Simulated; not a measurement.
# Sm2Ta2O8, a composed functional: a self-consistent calculation at fixed positions

Program: an electronic-structure code (development build), plane waves with its own PAW datasets. The cell is a known structure type with other elements put in, at an estimated volume. It was generated, and needn't be a real material.

## Input

Lengths are in Å, energies in eV and positions fractional. Keys for the starting density, mixing and convergence are left out.

```yaml
crystal:
  lattice:
    - [3.89765131, 0.0, 0.0]
    - [1.94882565, -7.262553, 0.0]
    - [0.0, 0.0, -5.59429547]
  atoms:
    - { symbol: Sm, position: [0.16938, 0.66124, 0.8223] }
    - { symbol: Sm, position: [0.83062, 0.33876, 0.3223] }
    - { symbol: Ta, position: [0.41465, 0.1707, 0.7843] }
    - { symbol: Ta, position: [0.58535, 0.8293, 0.2843] }
    - { symbol: O, position: [0.30308, 0.39384, 0.5767] }
    - { symbol: O, position: [0.69692, 0.60616, 0.0767] }
    - { symbol: O, position: [0.3365, 0.327, 0.0482] }
    - { symbol: O, position: [0.6635, 0.673, 0.5482] }
    - { symbol: O, position: [0.46984, 0.06032, 0.4419] }
    - { symbol: O, position: [0.53016, 0.93968, 0.9419] }
    - { symbol: O, position: [0.91465, 0.1707, 0.75] }
    - { symbol: O, position: [0.08535, 0.8293, 0.25] }
kpoints:
  mp_grid: { grid: [5, 3, 3], shift: [0.0, 0.0, 0.5] }
magnetization:
  spin_polarized: false
scf:
  occupations: { method: fermi_dirac }
  lower_state_search: standard
hamiltonian:
  pseudopotentials: { kind: paw }
  xc: { exchange: r2scan, correlation: pbe }
basis:
  ecutwfc: 500
```

## Result

- Free energy: -40957.2388 eV per cell, -3413.1032 eV per atom (its zero depends on the PAW datasets)
- Energy extrapolated to zero smearing: -40956.9756 eV per cell
- Valence electrons: 106
- k-points at the start of the run: 16
- Spin: not polarised

Electrons near each atom are the smooth valence density's integral over a sphere (radii in Å: Sm 1.40, Ta 1.40, O 0.95). The spheres may overlap, only waves up to 11 Å⁻¹ are summed, and the values aren't ionic charges.

| Atom | Electrons |
|---|---|
| Sm 1 | 13.47 |
| Sm 2 | 13.47 |
| Ta 3 | 12.17 |
| Ta 4 | 12.17 |
| O 5 | 5.81 |
| O 6 | 5.81 |
| O 7 | 5.82 |
| O 8 | 5.82 |
| O 9 | 5.85 |
| O 10 | 5.85 |
| O 11 | 5.86 |
| O 12 | 5.86 |

Long-wave Fourier components of the smooth valence density, as its integral over the cell times exp(-iG·r), in electrons:

| h k l | d, Å | Re | Im |
|---|---|---|---|
| 0 1 0 | 7.263 | -2.31 | 0.00 |
| 0 1 1 | 4.432 | 6.21 | 5.74 |
| 0 1 -1 | 4.432 | -6.21 | 5.74 |
| 1 0 0 | 3.764 | -13.6 | 0.00 |
| 1 1 0 | 3.764 | -13.6 | 0.00 |
| 0 2 0 | 3.631 | -18.7 | 0.00 |
| 1 0 1 | 3.123 | 16.9 | -6.44 |
| 1 0 -1 | 3.123 | -16.9 | -6.44 |
| 1 1 1 | 3.123 | -16.9 | 6.44 |
| 1 1 -1 | 3.123 | 16.9 | 6.44 |
| 0 2 1 | 3.046 | 28.4 | -4.00 |
| 0 2 -1 | 3.046 | -28.4 | -4.00 |
| 1 2 0 | 3.036 | -7.97 | 0.00 |
| 1 -1 0 | 3.036 | -7.97 | 0.00 |

This state isn't known to be the ground state.
